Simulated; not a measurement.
# Ti2F6, r2SCAN: a self-consistent calculation at fixed positions

Program: an electronic-structure code (development build), plane waves with its own PAW datasets. The cell is a known structure type with other elements put in, at an estimated volume. It was generated, and needn't be a real material.

## Input

Lengths are in Å, energies in eV and positions fractional. Keys for the starting density, mixing and convergence are left out.

```yaml
crystal:
  lattice:
    - [3.88128708, 0.0, 0.0]
    - [0.0, 3.88128708, 0.0]
    - [0.0, 0.0, 7.76257415]
  atoms:
    - { symbol: Ti, position: [0.0, 0.0, 0.0], spin: 1.0 }
    - { symbol: Ti, position: [0.0, 0.0, 0.5], spin: 1.0 }
    - { symbol: F, position: [0.5, 0.0, 0.0] }
    - { symbol: F, position: [0.5, 0.0, 0.5] }
    - { symbol: F, position: [0.0, 0.5, 0.0] }
    - { symbol: F, position: [0.0, 0.5, 0.5] }
    - { symbol: F, position: [0.0, 0.0, 0.25] }
    - { symbol: F, position: [0.0, 0.0, 0.75] }
kpoints:
  mp_grid: { grid: [5, 5, 3], shift: [0.0, 0.0, 0.5] }
magnetization:
  spin_polarized: true
scf:
  occupations: { method: fermi_dirac }
hamiltonian:
  pseudopotentials: { kind: paw }
  xc: r2scan
basis:
  ecutwfc: 500
```

## Result

- Free energy: -9879.0403 eV per cell, -1234.8800 eV per atom (its zero depends on the PAW datasets)
- Energy extrapolated to zero smearing: -9878.9798 eV per cell
- Valence electrons: 66
- k-points at the start of the run: 38 (the crystal's symmetry wasn't imposed)
- Spin: collinear
- Total spin moment of the cell: about 2.0 μB

Electrons near each atom are the smooth valence density's integral over a sphere (radii in Å: Ti 1.40, F 0.96). The spheres may overlap, only waves up to 11 Å⁻¹ are summed, and the values aren't ionic charges. The spin moments are the program's own, from other spheres that don't overlap.

| Atom | Electrons | Spin moment, μB |
|---|---|---|
| Ti 1 | 11.73 | 0.72 |
| Ti 2 | 11.73 | 0.72 |
| F 3 | 6.80 | -0.01 |
| F 4 | 6.80 | -0.01 |
| F 5 | 6.80 | -0.01 |
| F 6 | 6.80 | -0.01 |
| F 7 | 6.80 | 0.00 |
| F 8 | 6.80 | 0.00 |

Long-wave Fourier components of the smooth valence density, as its integral over the cell times exp(-iG·r), in electrons:

| h k l | d, Å | Re | Im |
|---|---|---|---|
| 0 1 0 | 3.881 | 29.0 | 0.00 |
| 1 0 0 | 3.881 | 29.0 | 0.00 |
| 0 0 2 | 3.881 | 29.0 | 0.00 |
| 1 1 0 | 2.744 | 2.92 | 0.00 |
| 1 -1 0 | 2.744 | 2.92 | 0.00 |
| 0 1 2 | 2.744 | 2.91 | 0.00 |
| 0 1 -2 | 2.744 | 2.91 | 0.00 |
| 1 0 2 | 2.744 | 2.91 | 0.00 |
| 1 0 -2 | 2.744 | 2.91 | 0.00 |
| 1 1 1 | 2.587 | -0.06 | 0.00 |
| 1 1 -1 | 2.587 | -0.06 | 0.00 |
| 1 -1 1 | 2.587 | 0.06 | 0.00 |
| 1 -1 -1 | 2.587 | 0.06 | 0.00 |
| 1 1 2 | 2.241 | -15.8 | 0.00 |

This state isn't known to be the ground state.
